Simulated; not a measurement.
# F6CoSnIr, a composed functional: a self-consistent calculation at fixed positions

Program: an electronic-structure code (development build), plane waves with its own PAW datasets. The cell is a crystal's, with a point defect. It was generated, and needn't be a real material.

## Input

Lengths are in Å, energies in eV and positions fractional. Keys for the starting density, mixing and convergence are left out.

```yaml
crystal:
  lattice:
    - [5.636052, -0.04107, -0.054166]
    - [-2.853594, 4.878417, 0.056268]
    - [-0.024564, -3.208549, 4.958302]
  atoms:
    - { symbol: F, position: [0.455014, 0.231937, 0.242468] }
    - { symbol: F, position: [0.060855, 0.439434, 0.234499] }
    - { symbol: F, position: [0.814482, 0.85462, 0.262915] }
    - { symbol: F, position: [0.568518, 0.773334, 0.758954] }
    - { symbol: F, position: [0.97862, 0.570573, 0.759442] }
    - { symbol: F, position: [0.177743, 0.196974, 0.781605] }
    - { symbol: Co, position: [0.482525, 0.985024, 0.5253] }
    - { symbol: Sn, position: [0.00174, 0.01173, 0.998131] }
    - { symbol: Ir, position: [0.23627, 0.379972, 0.565195] }
kpoints:
  mp_grid: { grid: [4, 5, 4], shift: [0.0, 0.5, 0.0] }
magnetization:
  spin_polarized: false
scf:
  occupations: { method: fermi_dirac }
  lower_state_search: "off"
hamiltonian:
  pseudopotentials: { kind: paw }
  xc: { exchange: { rpbe: 0.19, pbe: 0.81 }, correlation: pbe }
total_charge: 1
basis:
  ecutwfc: 420
```

## Result

- Free energy: -27940.3895 eV per cell, -3104.4877 eV per atom (its zero depends on the PAW datasets)
- Energy extrapolated to zero smearing: -27940.1396 eV per cell
- Valence electrons: 89
- k-points at the start of the run: 42
- Spin: not polarised

Electrons near each atom are the smooth valence density's integral over a sphere (radii in Å: F 0.96, Co 1.39, Sn 1.40, Ir 1.40). The spheres may overlap, only waves up to 11 Å⁻¹ are summed, and the values aren't ionic charges.

| Atom | Electrons |
|---|---|
| F 1 | 6.58 |
| F 2 | 6.66 |
| F 3 | 6.61 |
| F 4 | 6.84 |
| F 5 | 6.62 |
| F 6 | 6.78 |
| Co 7 | 15.58 |
| Sn 8 | 12.33 |
| Ir 9 | 16.15 |

Long-wave Fourier components of the smooth valence density, as its integral over the cell times exp(-iG·r), in electrons:

| h k l | d, Å | Re | Im |
|---|---|---|---|
| 0 0 1 | 4.977 | -13.8 | 7.47 |
| 1 -1 0 | 4.692 | 9.44 | 13.7 |
| 0 1 -1 | 4.603 | 7.52 | 7.41 |
| 1 0 0 | 4.593 | 2.77 | -15.2 |
| 0 1 0 | 4.093 | 10.8 | -8.52 |
| 1 0 -1 | 4.083 | 14.5 | 11.7 |
| 1 -1 1 | 4.057 | 9.43 | -6.83 |
| 1 -1 -1 | 3.003 | 21.0 | -6.57 |
| 0 1 -2 | 2.943 | 23.2 | -6.84 |
| 1 0 1 | 2.942 | 27.1 | 7.88 |
| 1 -2 1 | 2.825 | 12.6 | -5.61 |
| 2 -1 0 | 2.817 | 19.2 | -0.26 |
| 1 1 -1 | 2.790 | 10.4 | 1.28 |
| 0 1 1 | 2.557 | -2.56 | 0.78 |

This state isn't known to be the ground state.
